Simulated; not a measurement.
# Cd2Sn2Si2O10, a composed functional: a self-consistent calculation at fixed positions

Program: an electronic-structure code (development build), plane waves with its own PAW datasets. The cell is a known structure type with other elements put in, then strained and with its atoms displaced. It was generated, and needn't be a real material.

## Input

Lengths are in Å, energies in eV and positions fractional. Keys for the starting density, mixing and convergence are left out.

```yaml
crystal:
  lattice:
    - [-7.115551, 0.254592, 0.090065]
    - [-1.194566, -4.376912, 2.921305]
    - [-1.510315, 4.655318, 3.188984]
  atoms:
    - { symbol: Cd, position: [0.750274, 0.83922, 0.16464] }
    - { symbol: Cd, position: [0.236327, 0.167963, 0.845102] }
    - { symbol: Sn, position: [0.500042, 0.503167, 0.491406] }
    - { symbol: Sn, position: [0.996571, 0.507606, 0.513145] }
    - { symbol: Si, position: [0.242234, 0.832908, 0.188086] }
    - { symbol: Si, position: [0.753624, 0.1752, 0.799039] }
    - { symbol: O, position: [0.246411, 0.423675, 0.589138] }
    - { symbol: O, position: [0.750458, 0.591065, 0.413829] }
    - { symbol: O, position: [0.085525, 0.100396, 0.225129] }
    - { symbol: O, position: [0.405458, 0.750303, 0.907522] }
    - { symbol: O, position: [0.918325, 0.898025, 0.752707] }
    - { symbol: O, position: [0.585438, 0.252388, 0.098404] }
    - { symbol: O, position: [0.62662, 0.161424, 0.608886] }
    - { symbol: O, position: [0.8669, 0.414671, 0.839924] }
    - { symbol: O, position: [0.363027, 0.830664, 0.395921] }
    - { symbol: O, position: [0.132552, 0.587971, 0.18415] }
kpoints:
  mp_grid: { grid: [3, 4, 4], shift: [0.5, 0.5, 0.0] }
magnetization:
  spin_polarized: false
scf:
  occupations: { method: fermi_dirac }
  lower_state_search: "off"
hamiltonian:
  pseudopotentials: { kind: paw }
  xc: { exchange: r2scan, correlation: pbe }
basis:
  ecutwfc: 500
```

## Result

- Free energy: -35585.0453 eV per cell, -2224.0653 eV per atom (its zero depends on the PAW datasets)
- Energy extrapolated to zero smearing: -35585.0453 eV per cell
- Valence electrons: 136
- k-points at the start of the run: 24
- Spin: not polarised

Electrons near each atom are the smooth valence density's integral over a sphere (radii in Å: Cd 1.40, Sn 1.40, Si 1.40, O 0.95). The spheres may overlap, only waves up to 11 Å⁻¹ are summed, and the values aren't ionic charges.

| Atom | Electrons |
|---|---|
| Cd 1 | 18.46 |
| Cd 2 | 18.45 |
| Sn 3 | 12.71 |
| Sn 4 | 12.70 |
| Si 5 | 7.51 |
| Si 6 | 7.11 |
| O 7 | 5.87 |
| O 8 | 5.85 |
| O 9 | 5.93 |
| O 10 | 5.90 |
| O 11 | 5.94 |
| O 12 | 5.84 |
| O 13 | 5.85 |
| O 14 | 5.87 |
| O 15 | 5.84 |
| O 16 | 5.88 |

Long-wave Fourier components of the smooth valence density, as its integral over the cell times exp(-iG·r), in electrons:

| h k l | d, Å | Re | Im |
|---|---|---|---|
| 1 0 0 | 6.466 | 2.01 | -0.36 |
| 0 0 1 | 5.174 | -4.88 | -0.50 |
| 1 0 1 | 5.077 | 18.8 | 1.31 |
| 0 1 0 | 4.900 | -6.87 | 1.03 |
| 1 1 0 | 4.670 | -18.1 | -0.01 |
| 0 1 -1 | 4.502 | 2.45 | -2.00 |
| 1 -1 1 | 3.766 | 15.0 | -0.46 |
| 1 1 -1 | 3.627 | -12.8 | -1.66 |
| 1 0 -1 | 3.456 | -11.7 | -3.04 |
| 1 -1 0 | 3.425 | 13.7 | 0.90 |
| 2 0 1 | 3.370 | -35.0 | -0.25 |
| 1 1 1 | 3.326 | 0.07 | -2.73 |
| 2 0 0 | 3.233 | -15.7 | -2.18 |
| 2 1 0 | 3.196 | -38.4 | -2.18 |

This state isn't known to be the ground state.
